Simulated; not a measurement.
# F3RbCa, r2SCAN: a self-consistent calculation at fixed positions

Program: an electronic-structure code (development build), plane waves with its own PAW datasets. The cell is strained, with displaced atoms. It was generated, and needn't be a real material.

## Input

Lengths are in Å, energies in eV and positions fractional. Keys for the starting density, mixing and convergence are left out.

```yaml
crystal:
  lattice:
    - [4.519127, 0.081842, -0.018133]
    - [0.081842, 4.533682, 0.016852]
    - [-0.018133, 0.016852, 4.502094]
  atoms:
    - { symbol: F, position: [0.980062, 0.500442, 0.502948] }
    - { symbol: F, position: [0.495406, 0.012306, 0.504189] }
    - { symbol: F, position: [0.499151, 0.494925, 0.0108] }
    - { symbol: Rb, position: [0.996241, 0.989399, 0.990394] }
    - { symbol: Ca, position: [0.507029, 0.504254, 0.507179] }
kpoints:
  mp_grid: { grid: [4, 4, 4], shift: [0.0, 0.5, 0.5] }
magnetization:
  spin_polarized: false
scf:
  occupations: { method: fermi_dirac, width: 0.0342 }
  lower_state_search: "off"
hamiltonian:
  pseudopotentials: { kind: paw }
  xc: r2scan
basis:
  ecutwfc: 500
```

## Result

- Free energy: -7538.7333 eV per cell, -1507.7467 eV per atom (its zero depends on the PAW datasets)
- Energy extrapolated to zero smearing: -7538.7333 eV per cell
- Valence electrons: 40
- k-points at the start of the run: 32
- Spin: not polarised

Electrons near each atom are the smooth valence density's integral over a sphere (radii in Å: F 0.96, Rb 1.40, Ca 1.40). The spheres may overlap, only waves up to 11 Å⁻¹ are summed, and the values aren't ionic charges.

| Atom | Electrons |
|---|---|
| F 1 | 6.74 |
| F 2 | 6.73 |
| F 3 | 6.74 |
| Rb 4 | 7.44 |
| Ca 5 | 8.63 |

Long-wave Fourier components of the smooth valence density, as the integral over the cell of the density times exp(-iG·r), in electrons:

| h k l | d, Å | Re | Im |
|---|---|---|---|
| 0 1 0 | 4.531 | -7.71 | -0.09 |
| 1 0 0 | 4.517 | -7.72 | 1.06 |
| 0 0 1 | 4.502 | -7.69 | 0.54 |
| 1 1 0 | 3.259 | 4.80 | -0.23 |
| 0 1 1 | 3.206 | 4.67 | 0.83 |
| 1 0 -1 | 3.202 | 4.74 | -1.09 |
| 0 1 -1 | 3.182 | 4.68 | -0.05 |
| 1 0 1 | 3.175 | 4.64 | -0.39 |
| 1 -1 0 | 3.143 | 4.64 | -1.79 |
| 1 1 -1 | 2.640 | 13.8 | 1.39 |
| 1 1 1 | 2.639 | 13.8 | 1.10 |
| 1 -1 -1 | 2.590 | 13.5 | 1.14 |
| 1 -1 1 | 2.564 | 13.5 | 0.84 |
| 0 2 0 | 2.266 | 20.5 | -0.34 |

This state isn't known to be the ground state.
